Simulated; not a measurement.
# Mn4SnSb3S8Br4, r2SCAN: a self-consistent calculation at fixed positions

Program: an electronic-structure code (development build), plane waves with its own PAW datasets. The cell is a crystal's, with a point defect. It was generated, and needn't be a real material.

## Input

Lengths are in Å, energies in eV and positions fractional. Keys for the starting density, mixing and convergence are left out.

```yaml
crystal:
  lattice:
    - [0.068709, 7.774499, -0.155716]
    - [6.403352, -1.887114, -0.013075]
    - [0.248229, 0.195253, -9.544246]
  atoms:
    - { symbol: Mn, position: [0.997908, 0.010569, 0.501626] }
    - { symbol: Mn, position: [0.508527, 0.011996, 0.501866] }
    - { symbol: Sn, position: [0.14087, 0.592808, 0.80953] }
    - { symbol: Sb, position: [0.649535, 0.57059, 0.806386] }
    - { symbol: Sb, position: [0.371728, 0.428583, 0.191436] }
    - { symbol: Sb, position: [0.859027, 0.41209, 0.190848] }
    - { symbol: S, position: [0.47166, 0.846363, 0.752227] }
    - { symbol: S, position: [0.967109, 0.8364, 0.758746] }
    - { symbol: S, position: [0.051139, 0.171749, 0.231604] }
    - { symbol: S, position: [0.528114, 0.160999, 0.243014] }
    - { symbol: Br, position: [0.17631, 0.741128, 0.447312] }
    - { symbol: Br, position: [0.66989, 0.705142, 0.444129] }
    - { symbol: Br, position: [0.319871, 0.276692, 0.566352] }
    - { symbol: Br, position: [0.815342, 0.260645, 0.573946] }
    - { symbol: S, position: [0.173098, 0.73705, 0.045048] }
    - { symbol: S, position: [0.6772, 0.7347, 0.044219] }
    - { symbol: S, position: [0.332457, 0.274199, 0.951545] }
    - { symbol: S, position: [0.811313, 0.288054, 0.951518] }
    - { symbol: Mn, position: [0.994725, 0.989318, 0.003351] }
    - { symbol: Mn, position: [0.503766, 0.008207, 0.003952] }
kpoints:
  mp_grid: { grid: [3, 3, 2], shift: [0.5, 0.0, 0.5] }
magnetization:
  spin_polarized: false
scf:
  occupations: { method: gaussian, width: 0.1729 }
  lower_state_search: "off"
hamiltonian:
  pseudopotentials: { kind: paw }
  xc: r2scan
basis:
  ecutwfc: 500
```

## Result

- Free energy: -59571.0429 eV per cell, -2978.5521 eV per atom (its zero depends on the PAW datasets)
- Energy extrapolated to zero smearing: -59570.7907 eV per cell
- Valence electrons: 195
- k-points at the start of the run: 9
- Spin: not polarised

Electrons near each atom are the smooth valence density's integral over a sphere (radii in Å: Mn 1.40, Sn 1.40, Sb 1.40, S 1.32, Br 1.40). The spheres may overlap, only waves up to 11 Å⁻¹ are summed, and the values aren't ionic charges.

| Atom | Electrons |
|---|---|
| Mn 1 | 13.93 |
| Mn 2 | 13.95 |
| Sn 3 | 12.18 |
| Sb 4 | 12.87 |
| Sb 5 | 12.93 |
| Sb 6 | 12.93 |
| S 7 | 5.26 |
| S 8 | 5.35 |
| S 9 | 5.33 |
| S 10 | 5.34 |
| Br 11 | 6.06 |
| Br 12 | 6.04 |
| Br 13 | 6.06 |
| Br 14 | 6.08 |
| S 15 | 5.31 |
| S 16 | 5.29 |
| S 17 | 5.27 |
| S 18 | 5.31 |
| Mn 19 | 14.04 |
| Mn 20 | 14.05 |

Long-wave Fourier components of the smooth valence density, as its integral over the cell times exp(-iG·r), in electrons:

| h k l | d, Å | Re | Im |
|---|---|---|---|
| 0 0 1 | 9.536 | 18.4 | 0.35 |
| 1 0 0 | 7.470 | -1.90 | 3.25 |
| 0 1 0 | 6.416 | 14.3 | -2.02 |
| 1 0 1 | 6.024 | -1.24 | 1.52 |
| 1 0 -1 | 5.747 | 1.80 | -0.01 |
| 1 -1 0 | 5.705 | 0.13 | -4.41 |
| 0 1 1 | 5.408 | -38.0 | 2.13 |
| 0 1 -1 | 5.243 | 9.75 | 0.80 |
| 1 -1 1 | 4.911 | 1.44 | -3.32 |
| 1 -1 -1 | 4.881 | -2.50 | -1.95 |
| 0 0 2 | 4.768 | 28.0 | -4.28 |
| 1 1 0 | 4.315 | 2.96 | 1.67 |
| 1 0 2 | 4.110 | 0.22 | 0.39 |
| 1 1 1 | 4.008 | -0.36 | 1.14 |

This state isn't known to be the ground state.
